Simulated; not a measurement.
# AgZn, a composed functional: a self-consistent calculation at fixed positions

Program: an electronic-structure code (development build), plane waves with its own PAW datasets. The cell matches entry 1509567 of the Crystallography Open Database, at 1.042 times its volume per atom.

## Input

Lengths are in Å, energies in eV and positions fractional. Keys for the starting density, mixing and convergence are left out.

```yaml
crystal:
  lattice:
    - [3.130289, 0.0, 0.0]
    - [0.0, 3.130289, 0.0]
    - [0.0, 0.0, 3.130289]
  atoms:
    - { symbol: Ag, position: [0.0, 0.0, 0.0] }
    - { symbol: Zn, position: [0.5, 0.5, 0.5] }
kpoints:
  mp_grid: { grid: [6, 6, 6], shift: [0.0, 0.0, 0.0] }
magnetization:
  spin_polarized: false
scf:
  occupations: { method: methfessel_paxton, width: 0.0854 }
  lower_state_search: "off"
hamiltonian:
  pseudopotentials: { kind: paw }
  xc: { exchange: rpw86, correlation: vwn5 }
basis:
  ecutwfc: 420
```

## Result

- Free energy: -11071.8814 eV per cell, -5535.9407 eV per atom (its zero depends on the PAW datasets)
- Energy extrapolated to zero smearing: -11071.8814 eV per cell
- Valence electrons: 31
- k-points at the start of the run: 20
- Spin: not polarised

Electrons near each atom are the smooth valence density's integral over a sphere (radii in Å: Ag 1.40, Zn 1.40). The spheres may overlap, only waves up to 11 Å⁻¹ are summed, and the values aren't ionic charges.

| Atom | Electrons |
|---|---|
| Ag 1 | 18.25 |
| Zn 2 | 11.46 |

Long-wave Fourier components of the smooth valence density, as its integral over the cell times exp(-iG·r), in electrons:

| h k l | d, Å | Re | Im |
|---|---|---|---|
| 0 0 1 | 3.130 | 4.39 | 0.00 |
| 0 1 0 | 3.130 | 4.39 | 0.00 |
| 1 0 0 | 3.130 | 4.39 | 0.00 |
| 0 1 1 | 2.213 | 16.4 | 0.00 |
| 0 1 -1 | 2.213 | 16.4 | 0.00 |
| 1 0 1 | 2.213 | 16.4 | 0.00 |
| 1 0 -1 | 2.213 | 16.4 | 0.00 |
| 1 1 0 | 2.213 | 16.4 | 0.00 |
| 1 -1 0 | 2.213 | 16.4 | 0.00 |
| 1 1 1 | 1.807 | 1.34 | 0.00 |
| 1 1 -1 | 1.807 | 1.34 | 0.00 |
| 1 -1 1 | 1.807 | 1.34 | 0.00 |
| 1 -1 -1 | 1.807 | 1.34 | 0.00 |
| 0 0 2 | 1.565 | 10.6 | 0.00 |

This state isn't known to be the ground state.
